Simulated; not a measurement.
# Cd2Yb4Se8, r2SCAN: a self-consistent calculation at fixed positions

Program: an electronic-structure code (development build), plane waves with its own PAW datasets. The cell is strained, with displaced atoms. It was generated, and needn't be a real material.

## Input

Lengths are in Å, energies in eV and positions fractional. Keys for the starting density, mixing and convergence are left out.

```yaml
crystal:
  lattice:
    - [0.110199, 5.584276, 5.582886]
    - [5.846709, 0.044158, 5.648927]
    - [5.877608, 5.681216, 0.013259]
  atoms:
    - { symbol: Cd, position: [0.998669, 0.005822, 0.986235] }
    - { symbol: Cd, position: [0.195996, 0.261666, 0.284151] }
    - { symbol: Yb, position: [0.653941, 0.642869, 0.611964] }
    - { symbol: Yb, position: [0.084163, 0.628404, 0.623256] }
    - { symbol: Yb, position: [0.628994, 0.625803, 0.12212] }
    - { symbol: Yb, position: [0.607866, 0.111156, 0.647414] }
    - { symbol: Se, position: [0.383016, 0.388042, 0.363816] }
    - { symbol: Se, position: [0.412302, 0.867881, 0.871021] }
    - { symbol: Se, position: [0.372749, 0.359812, 0.878432] }
    - { symbol: Se, position: [0.85408, 0.392702, 0.885233] }
    - { symbol: Se, position: [0.88889, 0.376433, 0.353285] }
    - { symbol: Se, position: [0.852437, 0.885175, 0.885269] }
    - { symbol: Se, position: [0.366552, 0.884842, 0.389255] }
    - { symbol: Se, position: [0.891667, 0.85423, 0.350935] }
kpoints:
  mp_grid: { grid: [3, 3, 3], shift: [0.5, 0.5, 0.5] }
magnetization:
  spin_polarized: false
scf:
  occupations: { method: fermi_dirac, width: 0.0145 }
  lower_state_search: standard
hamiltonian:
  pseudopotentials: { kind: paw }
  xc: r2scan
basis:
  ecutwfc: 500
```

## Result

- Free energy: -115600.1142 eV per cell, -8257.1510 eV per atom (its zero depends on the PAW datasets)
- Energy extrapolated to zero smearing: -115600.1051 eV per cell
- Valence electrons: 264
- k-points at the start of the run: 14
- Spin: not polarised

Electrons near each atom are the smooth valence density's integral over a sphere (radii in Å: Cd 1.40, Yb 1.40, Se 1.40). The spheres may overlap, only waves up to 11 Å⁻¹ are summed, and the values aren't ionic charges.

| Atom | Electrons |
|---|---|
| Cd 1 | 18.90 |
| Cd 2 | 19.37 |
| Yb 3 | 22.08 |
| Yb 4 | 22.05 |
| Yb 5 | 22.11 |
| Yb 6 | 22.11 |
| Se 7 | 15.14 |
| Se 8 | 15.33 |
| Se 9 | 15.00 |
| Se 10 | 15.28 |
| Se 11 | 15.81 |
| Se 12 | 15.22 |
| Se 13 | 15.07 |
| Se 14 | 15.31 |

Long-wave Fourier components of the smooth valence density, as the integral over the cell of the density times exp(-iG·r), in electrons:

| h k l | d, Å | Re | Im |
|---|---|---|---|
| 1 1 1 | 6.613 | -7.45 | -20.2 |
| 0 0 1 | 6.595 | -10.9 | 11.5 |
| 0 1 0 | 6.548 | -12.0 | 16.9 |
| 1 0 0 | 6.447 | -4.38 | 22.2 |
| 0 1 1 | 5.805 | 0.24 | 6.56 |
| 1 0 1 | 5.609 | -11.7 | -0.90 |
| 1 1 0 | 5.609 | -20.1 | -5.06 |
| 1 1 2 | 4.085 | 30.6 | -2.55 |
| 1 2 1 | 4.062 | 31.6 | 19.0 |
| 1 0 -1 | 4.006 | 28.5 | 17.3 |
| 0 1 -1 | 3.985 | 30.8 | -12.3 |
| 1 -1 0 | 3.985 | 30.7 | -1.31 |
| 2 1 1 | 3.947 | 34.3 | 15.2 |
| 1 2 2 | 3.513 | 35.7 | -47.6 |

This state isn't known to be the ground state.
